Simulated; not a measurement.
# As4Os2, PBE: a self-consistent calculation at fixed positions

Program: an electronic-structure code (development build), plane waves with its own PAW datasets. The cell is a crystal's, with a point defect. It was generated, and needn't be a real material.

## Input

Lengths are in Å, energies in eV and positions fractional. Keys for the starting density, mixing and convergence are left out.

```yaml
crystal:
  lattice:
    - [5.442016, 0.017568, -0.066667]
    - [0.020066, 6.236882, -0.045954]
    - [-0.036924, -0.022283, 3.233866]
  atoms:
    - { symbol: As, position: [0.020593, 0.994965, 0.02816] }
    - { symbol: Os, position: [0.486214, 0.499187, 0.483635] }
    - { symbol: As, position: [0.181464, 0.349731, 0.995412] }
    - { symbol: As, position: [0.837406, 0.639727, 0.992521] }
    - { symbol: Os, position: [0.677716, 0.158847, 0.517911] }
    - { symbol: As, position: [0.319753, 0.846041, 0.49293] }
kpoints:
  mp_grid: { grid: [4, 3, 6], shift: [0.5, 0.0, 0.5] }
magnetization:
  spin_polarized: false
scf:
  occupations: { method: fermi_dirac, width: 0.014 }
  lower_state_search: "off"
hamiltonian:
  pseudopotentials: { kind: paw }
  xc: pbe
basis:
  ecutwfc: 420
```

## Result

- Free energy: -42189.3459 eV per cell, -7031.5577 eV per atom (its zero depends on the PAW datasets)
- Energy extrapolated to zero smearing: -42189.3438 eV per cell
- Valence electrons: 92
- k-points at the start of the run: 36
- Spin: not polarised

Electrons near each atom are the smooth valence density's integral over a sphere (radii in Å: As 1.40, Os 1.40). The spheres may overlap, only waves up to 11 Å⁻¹ are summed, and the values aren't ionic charges.

| Atom | Electrons |
|---|---|
| As 1 | 14.45 |
| Os 2 | 15.13 |
| As 3 | 14.24 |
| As 4 | 14.05 |
| Os 5 | 14.71 |
| As 6 | 14.32 |

Long-wave Fourier components of the smooth valence density, as the integral over the cell of the density times exp(-iG·r), in electrons:

| h k l | d, Å | Re | Im |
|---|---|---|---|
| 0 1 0 | 6.236 | -1.75 | -0.82 |
| 1 0 0 | 5.441 | 0.48 | -3.39 |
| 1 1 0 | 4.112 | 12.1 | 0.28 |
| 1 -1 0 | 4.087 | 9.58 | -2.38 |
| 0 0 1 | 3.233 | 1.38 | -1.44 |
| 0 2 0 | 3.118 | 7.06 | 1.41 |
| 0 1 -1 | 2.887 | -4.96 | 0.15 |
| 0 1 1 | 2.854 | -2.78 | -1.85 |
| 1 0 -1 | 2.809 | 36.1 | 0.82 |
| 1 0 1 | 2.751 | 32.2 | -0.45 |
| 2 0 0 | 2.720 | -4.24 | 1.02 |
| 1 2 0 | 2.713 | 32.4 | -1.83 |
| 1 -2 0 | 2.698 | -28.3 | 0.30 |
| 1 1 -1 | 2.576 | -23.7 | 2.99 |

This state isn't known to be the ground state.
